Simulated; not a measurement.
# Mo6Bi2, LDA with spin-orbit coupling: a self-consistent calculation at fixed positions

Program: an electronic-structure code (development build), plane waves with its own PAW datasets. The cell is a known structure type with other elements put in, then strained and with its atoms displaced. It was generated, and needn't be a real material.

## Input

Lengths are in Å, energies in eV and positions fractional. Keys for the starting density, mixing and convergence are left out.

```yaml
crystal:
  lattice:
    - [5.248355, -0.006393, -0.00263]
    - [-0.006393, 5.248901, -0.019625]
    - [-0.00263, -0.019625, 5.234304]
  atoms:
    - { symbol: Mo, position: [0.234307, 0.014867, 0.509322], spin: 2, spin_axis: [-0.0005, -0.00375, 0.99999] }
    - { symbol: Mo, position: [0.527074, 0.76131, 0.999906], spin: 2, spin_axis: [-0.0005, -0.00375, 0.99999] }
    - { symbol: Mo, position: [0.690751, 0.975455, 0.530693], spin: 2, spin_axis: [-0.0005, -0.00375, 0.99999] }
    - { symbol: Mo, position: [0.519469, 0.215862, 0.986612], spin: 2, spin_axis: [-0.0005, -0.00375, 0.99999] }
    - { symbol: Mo, position: [0.983734, 0.480108, 0.726648], spin: 2, spin_axis: [-0.0005, -0.00375, 0.99999] }
    - { symbol: Mo, position: [0.018938, 0.469357, 0.262503], spin: 2, spin_axis: [-0.0005, -0.00375, 0.99999] }
    - { symbol: Bi, position: [0.013863, 0.986997, 0.043691] }
    - { symbol: Bi, position: [0.545401, 0.491834, 0.499751] }
kpoints:
  mp_grid: { grid: [4, 4, 4], shift: [0.0, 0.5, 0.5] }
magnetization:
  noncollinear: true
  spin_orbit: true
scf:
  occupations: { method: cold, width: 0.2334 }
hamiltonian:
  pseudopotentials: { kind: paw_fr }
  xc: lda
basis:
  ecutwfc: 420
```

## Result

- Free energy: -53309.6216 eV per cell, -6663.7027 eV per atom (its zero depends on the PAW datasets)
- Energy extrapolated to zero smearing: -53309.6114 eV per cell
- Valence electrons: 114
- k-points at the start of the run: 64
- Spin: spinor wavefunctions, with every site's spin moment under 0.01 μB

Electrons near each atom are the smooth valence density's integral over a sphere (radii in Å: Mo 1.40, Bi 1.40). The spheres may overlap, only waves up to 11 Å⁻¹ are summed, and the values aren't ionic charges.

| Atom | Electrons |
|---|---|
| Mo 1 | 12.78 |
| Mo 2 | 12.79 |
| Mo 3 | 12.89 |
| Mo 4 | 12.78 |
| Mo 5 | 12.76 |
| Mo 6 | 12.78 |
| Bi 7 | 13.23 |
| Bi 8 | 13.32 |

Long-wave Fourier components of the smooth valence density, as its integral over the cell times exp(-iG·r), in electrons:

| h k l | d, Å | Re | Im |
|---|---|---|---|
| 0 1 0 | 5.249 | 3.35 | -2.32 |
| 1 0 0 | 5.248 | -2.48 | 4.71 |
| 0 0 1 | 5.234 | -2.85 | 0.51 |
| 0 1 -1 | 3.720 | 5.16 | 1.36 |
| 1 -1 0 | 3.716 | -2.17 | -1.25 |
| 1 0 -1 | 3.708 | 3.85 | 3.99 |
| 1 1 0 | 3.707 | -7.32 | -6.16 |
| 1 0 1 | 3.704 | -3.21 | -4.12 |
| 0 1 1 | 3.692 | 5.37 | 1.15 |
| 1 -1 1 | 3.037 | 1.63 | -1.21 |
| 1 1 -1 | 3.034 | 3.27 | 6.27 |
| 1 -1 -1 | 3.023 | -1.28 | 4.66 |
| 1 1 1 | 3.017 | 2.57 | 0.72 |
| 0 2 0 | 2.624 | 26.2 | 4.93 |

This state isn't known to be the ground state.
